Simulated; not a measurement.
# Dy2O2Cl2, a composed functional: a self-consistent calculation at fixed positions

Program: an electronic-structure code (development build), plane waves with its own PAW datasets. The cell is a known structure type with other elements put in, at an estimated volume. It was generated, and needn't be a real material.

## Input

Lengths are in Å, energies in eV and positions fractional. Keys for the starting density, mixing and convergence are left out.

```yaml
crystal:
  lattice:
    - [4.005496, 0.0, 0.0]
    - [0.0, 4.005496, 0.0]
    - [0.0, 0.0, 6.780989]
  atoms:
    - { symbol: Dy, position: [0.0, 0.5, 0.18], spin: 5.0 }
    - { symbol: Dy, position: [0.5, 0.0, 0.82], spin: -5.0 }
    - { symbol: O, position: [0.0, 0.0, 0.0] }
    - { symbol: O, position: [0.5, 0.5, 0.0] }
    - { symbol: Cl, position: [0.0, 0.5, 0.64] }
    - { symbol: Cl, position: [0.5, 0.0, 0.36] }
kpoints:
  mp_grid: { grid: [5, 5, 3], shift: [0, 0, 0] }
magnetization:
  spin_polarized: true
scf:
  occupations: { method: fermi_dirac }
hamiltonian:
  pseudopotentials: { kind: paw }
  xc: { preset: r2scan0, exx: 0.164 }
basis:
  ecutwfc: 500
```

## Result

- Free energy: -24550.2609 eV per cell, -4091.7102 eV per atom (its zero depends on the PAW datasets)
- Energy extrapolated to zero smearing: -24550.2609 eV per cell
- Valence electrons: 66
- k-points at the start of the run: 12
- Spin: collinear
- Total spin moment of the cell: about 0.0 μB

Electrons near each atom are the smooth valence density's integral over a sphere (radii in Å: Dy 1.40, O 0.95, Cl 1.28). The spheres may overlap, only waves up to 11 Å⁻¹ are summed, and the values aren't ionic charges. The spin moments are the program's own, from other spheres that don't overlap.

| Atom | Electrons | Spin moment, μB |
|---|---|---|
| Dy 1 | 17.58 | 4.96 |
| Dy 2 | 17.58 | -4.96 |
| O 3 | 5.74 | 0.00 |
| O 4 | 5.74 | 0.00 |
| Cl 5 | 6.27 | 0.00 |
| Cl 6 | 6.27 | 0.00 |

Long-wave Fourier components of the smooth valence density, as its integral over the cell times exp(-iG·r), in electrons:

| h k l | d, Å | Re | Im |
|---|---|---|---|
| 0 0 1 | 6.781 | 18.9 | 0.00 |
| 0 1 1 | 3.449 | 0.00 | 18.2 |
| 0 1 -1 | 3.449 | 0.00 | -18.2 |
| 1 0 1 | 3.449 | 0.00 | -18.2 |
| 1 0 -1 | 3.449 | 0.00 | 18.2 |
| 0 0 2 | 3.390 | -8.74 | 0.00 |
| 1 1 0 | 2.832 | -21.6 | 0.00 |
| 1 -1 0 | 2.832 | -21.6 | 0.00 |
| 1 1 1 | 2.614 | 2.37 | 0.00 |
| 1 1 -1 | 2.614 | 2.37 | 0.00 |
| 1 -1 1 | 2.614 | 2.37 | 0.00 |
| 1 -1 -1 | 2.614 | 2.37 | 0.00 |
| 0 1 2 | 2.588 | 0.00 | 22.6 |
| 0 1 -2 | 2.588 | 0.00 | -22.6 |

This state isn't known to be the ground state. A hybrid can settle in a wrong state on a partly filled d or f shell, so these values are doubtful.
